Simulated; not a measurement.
# Sm2Fe2O6, PBE: a self-consistent calculation at fixed positions

Program: an electronic-structure code (development build), plane waves with its own PAW datasets. The cell is a known structure type with other elements put in, at an estimated volume. It was generated, and needn't be a real material.

## Input

Lengths are in Å, energies in eV and positions fractional. Keys for the starting density, mixing and convergence are left out.

```yaml
crystal:
  lattice:
    - [2.779859, 4.814856, 0.0]
    - [-2.779859, 4.814856, 0.0]
    - [0.0, -3.209901, 4.969843]
  atoms:
    - { symbol: Sm, position: [0.2105, 0.2105, 0.6315] }
    - { symbol: Sm, position: [0.7105, 0.7105, 0.1315] }
    - { symbol: Fe, position: [0.0, 0.0, 0.0] }
    - { symbol: Fe, position: [0.5, 0.5, 0.5] }
    - { symbol: O, position: [0.1205, 0.3997, 0.3135] }
    - { symbol: O, position: [0.7933, 0.1205, 0.3135] }
    - { symbol: O, position: [0.3997, 0.7933, 0.3135] }
    - { symbol: O, position: [0.2933, 0.8997, 0.8135] }
    - { symbol: O, position: [0.8997, 0.6205, 0.8135] }
    - { symbol: O, position: [0.6205, 0.2933, 0.8135] }
kpoints:
  mp_grid: { grid: [4, 4, 4], shift: [0.0, 0.0, 0.0] }
magnetization:
  spin_polarized: false
scf:
  occupations: { method: fermi_dirac }
  lower_state_search: "off"
hamiltonian:
  pseudopotentials: { kind: paw }
  xc: pbe
total_charge: -2
basis:
  ecutwfc: 420
```

## Result

- Free energy: -28828.0154 eV per cell, -2882.8015 eV per atom (its zero depends on the PAW datasets)
- Energy extrapolated to zero smearing: -28827.3375 eV per cell
- Valence electrons: 102
- k-points at the start of the run: 13
- Spin: not polarised

Electrons near each atom are the smooth valence density's integral over a sphere (radii in Å: Sm 1.40, Fe 1.40, O 0.95). The spheres may overlap, only waves up to 11 Å⁻¹ are summed, and the values aren't ionic charges.

| Atom | Electrons |
|---|---|
| Sm 1 | 14.16 |
| Sm 2 | 14.16 |
| Fe 3 | 15.63 |
| Fe 4 | 15.63 |
| O 5 | 5.69 |
| O 6 | 5.69 |
| O 7 | 5.69 |
| O 8 | 5.69 |
| O 9 | 5.69 |
| O 10 | 5.69 |

Long-wave Fourier components of the smooth valence density, as its integral over the cell times exp(-iG·r), in electrons:

| h k l | d, Å | Re | Im |
|---|---|---|---|
| 1 1 0 | 4.045 | 8.95 | -13.6 |
| 0 1 -1 | 4.045 | 8.95 | 13.6 |
| 1 0 -1 | 4.045 | 8.95 | 13.6 |
| 0 1 1 | 2.947 | 28.7 | 14.0 |
| 1 0 1 | 2.947 | 28.7 | 14.0 |
| 1 1 -2 | 2.947 | 28.7 | -14.0 |
| 1 2 -1 | 2.780 | 25.7 | 0.00 |
| 1 -1 0 | 2.780 | 25.7 | 0.00 |
| 2 1 -1 | 2.780 | 25.7 | 0.00 |
| 0 0 2 | 2.485 | 2.79 | 2.61 |
| 1 2 0 | 2.426 | 17.5 | -7.36 |
| 1 2 -2 | 2.426 | -17.5 | -7.36 |
| 1 -1 1 | 2.426 | 17.5 | -7.36 |
| 1 -1 -1 | 2.426 | -17.5 | -7.36 |

This state isn't known to be the ground state.
